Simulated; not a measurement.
# O6B2Tl6, a composed functional: a self-consistent calculation at fixed positions

Program: an electronic-structure code (development build), plane waves with its own PAW datasets. The cell is strained, with displaced atoms. It was generated, and needn't be a real material.

## Input

Lengths are in Å, energies in eV and positions fractional. Keys for the starting density, mixing and convergence are left out.

```yaml
crystal:
  lattice:
    - [8.895501, -0.069474, -0.016751]
    - [-4.507917, 8.427981, -0.022686]
    - [-0.006818, -0.014598, 3.719898]
  atoms:
    - { symbol: O, position: [0.568937, 0.16052, 0.24194] }
    - { symbol: O, position: [0.409461, 0.571109, 0.739389] }
    - { symbol: O, position: [0.847024, 0.417374, 0.243855] }
    - { symbol: O, position: [0.426171, 0.840989, 0.753747] }
    - { symbol: O, position: [0.581245, 0.423172, 0.261243] }
    - { symbol: O, position: [0.16953, 0.591132, 0.747723] }
    - { symbol: B, position: [0.67301, 0.339968, 0.247502] }
    - { symbol: B, position: [0.331825, 0.667412, 0.735744] }
    - { symbol: Tl, position: [0.293848, 0.354376, 0.269353] }
    - { symbol: Tl, position: [0.93974, 0.297757, 0.742893] }
    - { symbol: Tl, position: [0.650872, 0.947225, 0.2596] }
    - { symbol: Tl, position: [0.708274, 0.650331, 0.752973] }
    - { symbol: Tl, position: [0.057752, 0.69916, 0.231931] }
    - { symbol: Tl, position: [0.355985, 0.063468, 0.764052] }
kpoints:
  mp_grid: { grid: [3, 2, 5], shift: [0.5, 0.5, 0.0] }
magnetization:
  spin_polarized: false
scf:
  occupations: { method: gaussian, width: 0.1648 }
  lower_state_search: "off"
hamiltonian:
  pseudopotentials: { kind: paw }
  xc: { exchange: { b88: 0.14, slater: 0.86 }, correlation: pbesol }
basis:
  ecutwfc: 420
```

## Result

- Free energy: -70375.4240 eV per cell, -5026.8160 eV per atom (its zero depends on the PAW datasets)
- Energy extrapolated to zero smearing: -70375.4240 eV per cell
- Valence electrons: 120
- k-points at the start of the run: 15
- Spin: not polarised

Electrons near each atom are the smooth valence density's integral over a sphere (radii in Å: O 0.95, B 1.15, Tl 1.40). The spheres may overlap, only waves up to 11 Å⁻¹ are summed, and the values aren't ionic charges.

| Atom | Electrons |
|---|---|
| O 1 | 5.64 |
| O 2 | 5.73 |
| O 3 | 5.77 |
| O 4 | 5.67 |
| O 5 | 5.74 |
| O 6 | 5.86 |
| B 7 | 4.89 |
| B 8 | 5.48 |
| Tl 9 | 11.19 |
| Tl 10 | 11.17 |
| Tl 11 | 11.17 |
| Tl 12 | 11.17 |
| Tl 13 | 11.18 |
| Tl 14 | 11.18 |

Long-wave Fourier components of the smooth valence density, as the integral over the cell of the density times exp(-iG·r), in electrons:

| h k l | d, Å | Re | Im |
|---|---|---|---|
| 0 1 0 | 8.392 | -16.0 | -0.47 |
| 1 -1 0 | 7.909 | -15.9 | 0.25 |
| 1 0 0 | 7.811 | -15.1 | -0.27 |
| 1 -2 0 | 4.768 | -12.2 | -0.03 |
| 1 1 0 | 4.704 | -14.0 | 1.55 |
| 2 -1 0 | 4.447 | -12.8 | 0.42 |
| 0 2 0 | 4.196 | -1.65 | -0.99 |
| 2 -2 0 | 3.954 | -1.22 | -0.41 |
| 2 0 0 | 3.905 | -2.21 | 1.60 |
| 0 0 1 | 3.720 | -0.36 | 0.13 |
| 0 1 -1 | 3.410 | 13.3 | 1.06 |
| 0 1 1 | 3.391 | -10.8 | 1.47 |
| 1 0 -1 | 3.368 | -10.7 | 0.54 |
| 1 -1 1 | 3.366 | -13.2 | -2.60 |

This state isn't known to be the ground state.
